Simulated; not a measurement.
# Ge4Ba4Pt4, r2SCAN: a self-consistent calculation at fixed positions

Program: an electronic-structure code (development build), plane waves with its own PAW datasets. The cell is strained, with displaced atoms. It was generated, and needn't be a real material.

## Input

Lengths are in Å, energies in eV and positions fractional. Keys for the starting density, mixing and convergence are left out.

```yaml
crystal:
  lattice:
    - [6.728397, -0.051878, -0.061246]
    - [-0.051878, 6.985427, -0.001687]
    - [-0.061246, -0.001687, 6.45952]
  atoms:
    - { symbol: Ge, position: [0.843932, 0.835413, 0.859491] }
    - { symbol: Ge, position: [0.660388, 0.160481, 0.341133] }
    - { symbol: Ge, position: [0.345303, 0.659872, 0.175007] }
    - { symbol: Ge, position: [0.157469, 0.350187, 0.664647] }
    - { symbol: Ba, position: [0.141214, 0.147719, 0.142132] }
    - { symbol: Ba, position: [0.352954, 0.868466, 0.641157] }
    - { symbol: Ba, position: [0.620613, 0.366911, 0.865278] }
    - { symbol: Ba, position: [0.863012, 0.6471, 0.363028] }
    - { symbol: Pt, position: [0.410056, 0.415804, 0.410073] }
    - { symbol: Pt, position: [0.101212, 0.586493, 0.922149] }
    - { symbol: Pt, position: [0.929358, 0.085415, 0.591498] }
    - { symbol: Pt, position: [0.603288, 0.911268, 0.085901] }
kpoints:
  mp_grid: { grid: [3, 3, 3], shift: [0.5, 0.5, 0.5] }
magnetization:
  spin_polarized: false
scf:
  occupations: { method: cold, width: 0.0408 }
  lower_state_search: "off"
hamiltonian:
  pseudopotentials: { kind: paw }
  xc: r2scan
basis:
  ecutwfc: 500
```

## Result

- Free energy: -91228.2235 eV per cell, -7602.3520 eV per atom (its zero depends on the PAW datasets)
- Energy extrapolated to zero smearing: -91228.2229 eV per cell
- Valence electrons: 168
- k-points at the start of the run: 14
- Spin: not polarised

Electrons near each atom are the smooth valence density's integral over a sphere (radii in Å: Ge 1.40, Ba 1.40, Pt 1.40). The spheres may overlap, only waves up to 11 Å⁻¹ are summed, and the values aren't ionic charges.

| Atom | Electrons |
|---|---|
| Ge 1 | 13.30 |
| Ge 2 | 13.17 |
| Ge 3 | 13.36 |
| Ge 4 | 13.31 |
| Ba 5 | 7.41 |
| Ba 6 | 7.39 |
| Ba 7 | 7.36 |
| Ba 8 | 7.40 |
| Pt 9 | 17.21 |
| Pt 10 | 17.20 |
| Pt 11 | 17.12 |
| Pt 12 | 17.22 |

Long-wave Fourier components of the smooth valence density, as its integral over the cell times exp(-iG·r), in electrons:

| h k l | d, Å | Re | Im |
|---|---|---|---|
| 0 1 0 | 6.985 | -1.18 | 1.05 |
| 1 0 0 | 6.727 | 0.85 | -2.35 |
| 0 0 1 | 6.459 | 1.41 | -1.94 |
| 1 -1 0 | 4.882 | 3.75 | 36.8 |
| 1 1 0 | 4.809 | 0.77 | 37.1 |
| 0 1 -1 | 4.744 | -1.02 | 34.6 |
| 0 1 1 | 4.740 | 1.33 | 35.5 |
| 1 0 -1 | 4.703 | -1.89 | -32.4 |
| 1 0 1 | 4.616 | 2.28 | 37.4 |
| 1 -1 -1 | 3.919 | -19.9 | -8.06 |
| 1 1 -1 | 3.883 | -23.4 | 13.0 |
| 1 -1 1 | 3.871 | -17.3 | 10.8 |
| 1 1 1 | 3.832 | -19.9 | -5.95 |
| 0 2 0 | 3.492 | 2.74 | 0.62 |

This state isn't known to be the ground state.
